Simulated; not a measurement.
# NiO2H2, BLYP: a self-consistent calculation at fixed positions

Program: an electronic-structure code (development build), plane waves with its own PAW datasets. The cell matches entry 1548811 of the Crystallography Open Database, at 0.997 times its volume per atom.

## Input

Lengths are in Å, energies in eV and positions fractional. Keys for the starting density, mixing and convergence are left out.

```yaml
crystal:
  lattice:
    - [3.123675, 0.0, 0.0]
    - [-1.561838, 2.705184, 0.0]
    - [0.0, 0.0, 4.601397]
  atoms:
    - { symbol: Ni, position: [0.0, 0.0, 0.0] }
    - { symbol: O, position: [0.3333, 0.6667, 0.2153] }
    - { symbol: O, position: [0.6667, 0.3333, 0.7847] }
    - { symbol: H, position: [0.3333, 0.6667, 0.4537] }
    - { symbol: H, position: [0.6667, 0.3333, 0.5463] }
kpoints:
  mp_grid: { grid: [7, 7, 4], shift: [0.0, 0.0, 0.5] }
magnetization:
  spin_polarized: false
scf:
  occupations: { method: fermi_dirac }
  lower_state_search: "off"
hamiltonian:
  pseudopotentials: { kind: paw }
  xc: blyp
basis:
  ecutwfc: 420
```

## Result

- Free energy: -7016.8687 eV per cell, -1403.3737 eV per atom (its zero depends on the PAW datasets)
- Energy extrapolated to zero smearing: -7016.8029 eV per cell
- Valence electrons: 32
- k-points at the start of the run: 56
- Spin: not polarised

Electrons near each atom are the smooth valence density's integral over a sphere (radii in Å: Ni 1.38, O 0.95, H 0.66). The spheres may overlap, only waves up to 11 Å⁻¹ are summed, and the values aren't ionic charges.

| Atom | Electrons |
|---|---|
| Ni 1 | 17.84 |
| O 2 | 5.73 |
| O 3 | 5.73 |
| H 4 | 0.79 |
| H 5 | 0.79 |

Long-wave Fourier components of the smooth valence density, as its integral over the cell times exp(-iG·r), in electrons:

| h k l | d, Å | Re | Im |
|---|---|---|---|
| 0 0 1 | 4.601 | 16.6 | 0.00 |
| 0 1 0 | 2.705 | 8.29 | 0.00 |
| 1 0 0 | 2.705 | 8.29 | 0.00 |
| 1 -1 0 | 2.705 | 8.28 | 0.00 |
| 0 1 1 | 2.332 | 17.7 | 0.00 |
| 0 1 -1 | 2.332 | 5.05 | 0.00 |
| 1 0 1 | 2.332 | 5.05 | 0.00 |
| 1 0 -1 | 2.332 | 17.7 | 0.00 |
| 1 -1 1 | 2.332 | 17.7 | 0.00 |
| 1 -1 -1 | 2.332 | 5.06 | 0.00 |
| 0 0 2 | 2.301 | 5.72 | 0.00 |
| 0 1 2 | 1.753 | 12.8 | 0.00 |
| 0 1 -2 | 1.753 | 9.86 | 0.00 |
| 1 0 2 | 1.753 | 9.86 | 0.00 |

This state isn't known to be the ground state.
